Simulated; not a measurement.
# NS2O, PBEsol: a self-consistent calculation at fixed positions

Program: an electronic-structure code (development build), plane waves with its own PAW datasets. The system is an isolated atom, molecule or cluster in a periodic box.

## Input

Lengths are in Å, energies in eV and positions fractional. Keys for the starting density, mixing and convergence are left out.

```yaml
crystal:
  lattice:
    - [10.063546, 0.0, 0.0]
    - [0.0, 10.063546, 0.0]
    - [0.0, 0.0, 10.063546]
  atoms:
    - { symbol: "N", position: [0.5, 0.5, 0.5] }
    - { symbol: S, position: [0.635061339, 0.5, 0.555485469] }
    - { symbol: S, position: [0.432469331, 0.616966551, 0.555485469] }
    - { symbol: O, position: [0.44302895, 0.401323247, 0.54680933] }
kpoints:
  mp_grid: { grid: [1, 1, 1], shift: [0.0, 0.0, 0.0] }
magnetization:
  spin_polarized: false
scf:
  occupations: { method: fermi_dirac }
  lower_state_search: "off"
hamiltonian:
  pseudopotentials: { kind: paw }
  xc: pbesol
basis:
  ecutwfc: 420
```

## Result

- Free energy: -2699.4729 eV per cell, -674.8682 eV per atom (its zero depends on the PAW datasets)
- Energy extrapolated to zero smearing: -2699.3480 eV per cell
- Valence electrons: 23
- k-points at the start of the run: 1
- Spin: not polarised

Electrons near each atom are the smooth valence density's integral over a sphere (radii in Å: N 1.02, S 1.32, O 0.95). The spheres may overlap, only waves up to 11 Å⁻¹ are summed, and the values aren't ionic charges.

| Atom | Electrons |
|---|---|
| N 1 | 6.46 |
| S 2 | 6.17 |
| S 3 | 6.17 |
| O 4 | 5.95 |

Long-wave Fourier components of the smooth valence density, as its integral over the cell times exp(-iG·r), in electrons:

| h k l | d, Å | Re | Im |
|---|---|---|---|
| 0 0 1 | 10.063 | -20.8 | 5.44 |
| 0 1 0 | 10.063 | -19.1 | 0.24 |
| 1 0 0 | 10.063 | -18.9 | -0.21 |
| 0 1 1 | 7.116 | 17.2 | -4.40 |
| 0 1 -1 | 7.116 | 17.4 | 4.36 |
| 1 0 1 | 7.116 | 17.2 | -4.01 |
| 1 0 -1 | 7.116 | 17.2 | 4.62 |
| 1 1 0 | 7.116 | 15.9 | -0.61 |
| 1 -1 0 | 7.116 | 15.5 | -0.63 |
| 1 1 1 | 5.810 | -14.1 | 3.79 |
| 1 1 -1 | 5.810 | -14.7 | -3.23 |
| 1 -1 1 | 5.810 | -14.0 | 3.97 |
| 1 -1 -1 | 5.810 | -14.3 | -2.70 |
| 0 0 2 | 5.032 | 15.4 | -8.50 |

This state isn't known to be the ground state.
